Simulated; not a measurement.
# Hg4Se4, LDA: a self-consistent calculation at fixed positions

Program: an electronic-structure code (development build), plane waves with its own PAW datasets. The cell is strained, with displaced atoms. It was generated, and needn't be a real material.

## Input

Lengths are in Å, energies in eV and positions fractional. Keys for the starting density, mixing and convergence are left out.

```yaml
crystal:
  lattice:
    - [-3.110855, 5.977443, 3.072357]
    - [2.755556, -3.220352, 6.252675]
    - [2.999441, 3.039259, -0.212489]
  atoms:
    - { symbol: Hg, position: [0.026844, 0.981067, 0.986733] }
    - { symbol: Hg, position: [0.001454, 0.498211, 0.518835] }
    - { symbol: Hg, position: [0.503418, 0.742475, 0.749611] }
    - { symbol: Hg, position: [0.477822, 0.25325, 0.234657] }
    - { symbol: Se, position: [0.11233, 0.173775, 0.447464] }
    - { symbol: Se, position: [0.115615, 0.688685, 0.975442] }
    - { symbol: Se, position: [0.606374, 0.944415, 0.246478] }
    - { symbol: Se, position: [0.627449, 0.454399, 0.663797] }
kpoints:
  mp_grid: { grid: [3, 3, 5], shift: [0.5, 0.0, 0.5] }
magnetization:
  spin_polarized: false
scf:
  occupations: { method: fermi_dirac }
  lower_state_search: "off"
hamiltonian:
  pseudopotentials: { kind: paw }
  xc: lda
basis:
  ecutwfc: 420
```

## Result

- Free energy: -75623.5047 eV per cell, -9452.9381 eV per atom (its zero depends on the PAW datasets)
- Energy extrapolated to zero smearing: -75623.5010 eV per cell
- Valence electrons: 144
- k-points at the start of the run: 23
- Spin: not polarised

Electrons near each atom are the smooth valence density's integral over a sphere (radii in Å: Hg 1.40, Se 1.40). The spheres may overlap, only waves up to 11 Å⁻¹ are summed, and the values aren't ionic charges.

| Atom | Electrons |
|---|---|
| Hg 1 | 18.69 |
| Hg 2 | 18.62 |
| Hg 3 | 18.67 |
| Hg 4 | 18.59 |
| Se 5 | 15.05 |
| Se 6 | 15.13 |
| Se 7 | 14.94 |
| Se 8 | 15.06 |

Long-wave Fourier components of the smooth valence density, as its integral over the cell times exp(-iG·r), in electrons:

| h k l | d, Å | Re | Im |
|---|---|---|---|
| 0 1 0 | 7.454 | -0.37 | 3.44 |
| 1 0 0 | 7.088 | 0.26 | -4.92 |
| 1 -1 0 | 5.526 | 2.73 | -5.72 |
| 1 1 0 | 4.819 | -1.15 | -3.80 |
| 0 0 1 | 4.125 | -4.30 | -0.91 |
| 1 0 1 | 4.027 | -0.48 | -4.08 |
| 1 -1 1 | 3.748 | -2.55 | -5.64 |
| 0 2 0 | 3.727 | 3.50 | -1.06 |
| 0 1 -1 | 3.689 | 52.0 | 48.7 |
| 2 0 0 | 3.544 | 60.6 | -48.8 |
| 0 1 1 | 3.534 | -1.97 | -1.17 |
| 1 -2 0 | 3.501 | 49.9 | 41.9 |
| 2 -1 0 | 3.384 | -4.56 | -7.24 |
| 1 1 1 | 3.369 | 58.0 | 47.9 |

This state isn't known to be the ground state.
